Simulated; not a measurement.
# Sr2Cl2F2, PBE: a self-consistent calculation at fixed positions

Program: an electronic-structure code (development build), plane waves with its own PAW datasets. The cell is a crystal's, with a point defect. It was generated, and needn't be a real material.

## Input

Lengths are in Å, energies in eV and positions fractional. Keys for the starting density, mixing and convergence are left out.

```yaml
crystal:
  lattice:
    - [4.129432, -0.001661, -0.007106]
    - [-0.001661, 4.140552, 0.001352]
    - [-0.011983, 0.002281, 6.972592]
  atoms:
    - { symbol: Sr, position: [0.200135, 0.250271, 0.16794] }
    - { symbol: Cl, position: [0.719036, 0.704976, 0.798054] }
    - { symbol: F, position: [0.725303, 0.233253, 0.029059] }
    - { symbol: F, position: [0.329147, 0.734736, 0.001464] }
    - { symbol: Sr, position: [0.200102, 0.31383, 0.624713] }
    - { symbol: Cl, position: [0.733333, 0.7872, 0.405507] }
kpoints:
  mp_grid: { grid: [4, 4, 3], shift: [0.5, 0.5, 0.5] }
magnetization:
  spin_polarized: false
scf:
  occupations: { method: fermi_dirac }
  lower_state_search: "off"
hamiltonian:
  pseudopotentials: { kind: paw }
  xc: pbe
basis:
  ecutwfc: 420
```

## Result

- Free energy: -10871.7577 eV per cell, -1811.9596 eV per atom (its zero depends on the PAW datasets)
- Energy extrapolated to zero smearing: -10871.7573 eV per cell
- Valence electrons: 48
- k-points at the start of the run: 24
- Spin: not polarised

Electrons near each atom are the smooth valence density's integral over a sphere (radii in Å: Sr 1.40, Cl 1.28, F 0.96). The spheres may overlap, only waves up to 11 Å⁻¹ are summed, and the values aren't ionic charges.

| Atom | Electrons |
|---|---|
| Sr 1 | 8.16 |
| Cl 2 | 6.30 |
| F 3 | 6.73 |
| F 4 | 6.72 |
| Sr 5 | 7.98 |
| Cl 6 | 6.24 |

Long-wave Fourier components of the smooth valence density, as its integral over the cell times exp(-iG·r), in electrons:

| h k l | d, Å | Re | Im |
|---|---|---|---|
| 0 0 1 | 6.973 | 8.62 | -0.17 |
| 0 1 0 | 4.141 | -2.65 | -2.26 |
| 1 0 0 | 4.129 | -1.53 | -1.20 |
| 0 1 1 | 3.561 | -3.63 | -4.76 |
| 0 1 -1 | 3.559 | 4.37 | 2.09 |
| 1 0 -1 | 3.558 | -2.36 | -0.07 |
| 1 0 1 | 3.548 | -5.58 | -1.28 |
| 0 0 2 | 3.486 | 6.65 | -6.29 |
| 1 -1 0 | 2.925 | 4.26 | 7.86 |
| 1 1 0 | 2.923 | -4.83 | -2.78 |
| 1 -1 -1 | 2.700 | -11.4 | -0.55 |
| 1 1 -1 | 2.697 | 12.1 | -0.93 |
| 1 -1 1 | 2.695 | -11.1 | 1.46 |
| 1 1 1 | 2.694 | 12.8 | -3.52 |

This state isn't known to be the ground state.
